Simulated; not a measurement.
# Dy4Rh4Si4, r2SCAN: a self-consistent calculation at fixed positions

Program: an electronic-structure code (development build), plane waves with its own PAW datasets. The cell is a known structure type with other elements put in, at an estimated volume. It was generated, and needn't be a real material.

## Input

Lengths are in Å, energies in eV and positions fractional. Keys for the starting density, mixing and convergence are left out.

```yaml
crystal:
  lattice:
    - [6.889959, 0.0, 0.0]
    - [0.0, 4.215489, 0.0]
    - [0.0, 0.0, 7.357024]
  atoms:
    - { symbol: Dy, position: [0.006, 0.25, 0.6978] }
    - { symbol: Dy, position: [0.494, 0.75, 0.1978] }
    - { symbol: Dy, position: [0.506, 0.25, 0.8022] }
    - { symbol: Dy, position: [0.994, 0.75, 0.3022] }
    - { symbol: Rh, position: [0.193, 0.25, 0.086] }
    - { symbol: Rh, position: [0.307, 0.75, 0.586] }
    - { symbol: Rh, position: [0.693, 0.25, 0.414] }
    - { symbol: Rh, position: [0.807, 0.75, 0.914] }
    - { symbol: Si, position: [0.305, 0.25, 0.431] }
    - { symbol: Si, position: [0.195, 0.75, 0.931] }
    - { symbol: Si, position: [0.805, 0.25, 0.069] }
    - { symbol: Si, position: [0.695, 0.75, 0.569] }
kpoints:
  mp_grid: { grid: [3, 4, 3], shift: [0.0, 0.0, 0.5] }
magnetization:
  spin_polarized: false
scf:
  occupations: { method: fermi_dirac, width: 0.0516 }
  lower_state_search: standard
hamiltonian:
  pseudopotentials: { kind: paw }
  xc: r2scan
basis:
  ecutwfc: 500
```

## Result

- Free energy: -70682.2012 eV per cell, -5890.1834 eV per atom (its zero depends on the PAW datasets)
- Energy extrapolated to zero smearing: -70681.9937 eV per cell
- Valence electrons: 164
- k-points at the start of the run: 12
- Spin: not polarised

Electrons near each atom are the smooth valence density's integral over a sphere (radii in Å: Dy 1.40, Rh 1.40, Si 1.40). The spheres may overlap, only waves up to 11 Å⁻¹ are summed, and the values aren't ionic charges.

| Atom | Electrons |
|---|---|
| Dy 1 | 17.93 |
| Dy 2 | 17.93 |
| Dy 3 | 17.93 |
| Dy 4 | 17.93 |
| Rh 5 | 16.52 |
| Rh 6 | 16.52 |
| Rh 7 | 16.52 |
| Rh 8 | 16.52 |
| Si 9 | 3.63 |
| Si 10 | 3.63 |
| Si 11 | 3.63 |
| Si 12 | 3.63 |

Long-wave Fourier components of the smooth valence density, as its integral over the cell times exp(-iG·r), in electrons:

| h k l | d, Å | Re | Im |
|---|---|---|---|
| 1 0 1 | 5.029 | -0.81 | 0.00 |
| 1 0 -1 | 5.029 | -0.81 | 0.00 |
| 0 0 2 | 3.679 | -17.6 | 0.00 |
| 0 1 1 | 3.658 | 25.8 | 0.00 |
| 0 1 -1 | 3.658 | -25.8 | 0.00 |
| 2 0 0 | 3.445 | 14.1 | 0.00 |
| 1 0 2 | 3.245 | -35.3 | 0.00 |
| 1 0 -2 | 3.245 | 35.3 | 0.00 |
| 1 1 1 | 3.231 | -31.5 | 0.00 |
| 1 1 -1 | 3.231 | -31.5 | 0.00 |
| 1 -1 1 | 3.231 | 31.5 | 0.00 |
| 1 -1 -1 | 3.231 | 31.5 | 0.00 |
| 2 0 1 | 3.120 | -10.0 | 0.00 |
| 2 0 -1 | 3.120 | 10.0 | 0.00 |

This state isn't known to be the ground state.
